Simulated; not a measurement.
# Zn2SrSb2, PBE: a self-consistent calculation at fixed positions

Program: an electronic-structure code (development build), plane waves with its own PAW datasets. The cell is strained, with displaced atoms. It was generated, and needn't be a real material.

## Input

Lengths are in Å, energies in eV and positions fractional. Keys for the starting density, mixing and convergence are left out.

```yaml
crystal:
  lattice:
    - [2.209494, 3.835865, 0.150553]
    - [-2.249163, 3.858768, 0.149432]
    - [0.001922, 0.296974, 7.840221]
  atoms:
    - { symbol: Zn, position: [0.349634, 0.342406, 0.648978] }
    - { symbol: Zn, position: [0.698213, 0.683218, 0.370443] }
    - { symbol: Sr, position: [0.992772, 0.954639, 0.991303] }
    - { symbol: Sb, position: [0.346371, 0.324157, 0.267153] }
    - { symbol: Sb, position: [0.688201, 0.654485, 0.726757] }
kpoints:
  mp_grid: { grid: [5, 5, 3], shift: [0.5, 0.0, 0.0] }
magnetization:
  spin_polarized: false
scf:
  occupations: { method: fermi_dirac, width: 0.0142 }
  lower_state_search: "off"
hamiltonian:
  pseudopotentials: { kind: paw }
  xc: pbe
basis:
  ecutwfc: 420
```

## Result

- Free energy: -23153.4239 eV per cell, -4630.6848 eV per atom (its zero depends on the PAW datasets)
- Energy extrapolated to zero smearing: -23153.4239 eV per cell
- Valence electrons: 64
- k-points at the start of the run: 38
- Spin: not polarised

Electrons near each atom are the smooth valence density's integral over a sphere (radii in Å: Zn 1.40, Sr 1.40, Sb 1.40). The spheres may overlap, only waves up to 11 Å⁻¹ are summed, and the values aren't ionic charges.

| Atom | Electrons |
|---|---|
| Zn 1 | 11.21 |
| Zn 2 | 11.22 |
| Sr 3 | 8.06 |
| Sb 4 | 13.27 |
| Sb 5 | 13.32 |

Long-wave Fourier components of the smooth valence density, as its integral over the cell times exp(-iG·r), in electrons:

| h k l | d, Å | Re | Im |
|---|---|---|---|
| 0 0 1 | 7.823 | -9.27 | 1.24 |
| 0 0 2 | 3.911 | -18.3 | 0.30 |
| 0 1 0 | 3.873 | -14.3 | 1.67 |
| 1 1 0 | 3.839 | -15.7 | 4.80 |
| 1 0 0 | 3.838 | -12.8 | 2.67 |
| 1 1 1 | 3.556 | 18.8 | 3.12 |
| 0 1 1 | 3.524 | 6.91 | -2.07 |
| 1 0 1 | 3.501 | 6.45 | -1.71 |
| 0 1 -1 | 3.420 | 16.6 | 2.20 |
| 1 0 -1 | 3.393 | 16.4 | -1.75 |
| 1 1 -1 | 3.346 | 7.20 | -0.62 |
| 1 1 2 | 2.851 | 22.9 | -3.36 |
| 0 1 2 | 2.805 | 3.40 | 5.43 |
| 1 0 2 | 2.795 | 3.21 | 3.31 |

This state isn't known to be the ground state.
